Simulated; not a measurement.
# Sr2NBr, a composed functional: a self-consistent calculation at fixed positions

Program: an electronic-structure code (development build), plane waves with its own PAW datasets. The cell is strained, with displaced atoms. It was generated, and needn't be a real material.

## Input

Lengths are in Å, energies in eV and positions fractional. Keys for the starting density, mixing and convergence are left out.

```yaml
crystal:
  lattice:
    - [4.005793, -0.007444, -0.001901]
    - [-2.009343, 3.4875, 0.001229]
    - [0.00078, -2.321919, 7.451681]
  atoms:
    - { symbol: Sr, position: [0.200778, 0.437115, 0.690272] }
    - { symbol: Sr, position: [0.767035, 0.532669, 0.32526] }
    - { symbol: "N", position: [0.525361, 0.001526, 0.516593] }
    - { symbol: Br, position: [0.994291, 0.995931, 0.995926] }
kpoints:
  mp_grid: { grid: [3, 3, 1], shift: [0, 0, 0] }
magnetization:
  spin_polarized: false
scf:
  occupations: { method: fermi_dirac }
hamiltonian:
  pseudopotentials: { kind: paw }
  xc:
    exchange: pbe
    correlation: pbe
    exx: { coeff: 0.275, omega: 0.12 }
basis:
  ecutwfc: 420
```

## Result

The hybrid ran on the mesh above. Its free energy and density were then corrected to a 5×5×3 mesh, by adding the change that a PBE run showed between the two meshes.

- Free energy: -10268.4106 eV per cell, -2567.1027 eV per atom (its zero depends on the PAW datasets)
- Valence electrons: 32
- k-points at the start of the run: 5
- Spin: not polarised

Electrons near each atom are the smooth valence density's integral over a sphere (radii in Å: Sr 1.40, N 1.02, Br 1.40). The spheres may overlap, only waves up to 11 Å⁻¹ are summed, and the values aren't ionic charges.

| Atom | Electrons |
|---|---|
| Sr 1 | 8.08 |
| Sr 2 | 8.04 |
| N 3 | 4.66 |
| Br 4 | 6.14 |

Long-wave Fourier components of the smooth valence density, as the integral over the cell of the density times exp(-iG·r), in electrons:

| h k l | d, Å | Re | Im |
|---|---|---|---|
| 0 0 1 | 7.452 | -5.87 | 1.05 |
| 0 0 2 | 3.726 | 0.59 | 0.08 |
| 0 1 -1 | 3.442 | 0.89 | -0.18 |
| 1 -1 0 | 3.437 | 0.59 | 0.68 |
| 1 0 0 | 3.426 | 1.79 | 0.99 |
| 0 1 0 | 3.326 | -2.55 | -0.89 |
| 1 -1 1 | 3.320 | -2.61 | -0.43 |
| 1 0 -1 | 3.312 | -2.71 | -1.69 |
| 0 1 -2 | 2.956 | 14.0 | 2.11 |
| 1 -1 -1 | 2.954 | 14.3 | 0.20 |
| 1 0 1 | 2.945 | 13.6 | -0.38 |
| 0 1 1 | 2.748 | 4.71 | 0.72 |
| 1 -1 2 | 2.744 | 5.06 | 0.73 |
| 1 0 -2 | 2.741 | 4.04 | 0.78 |

This state isn't known to be the ground state.
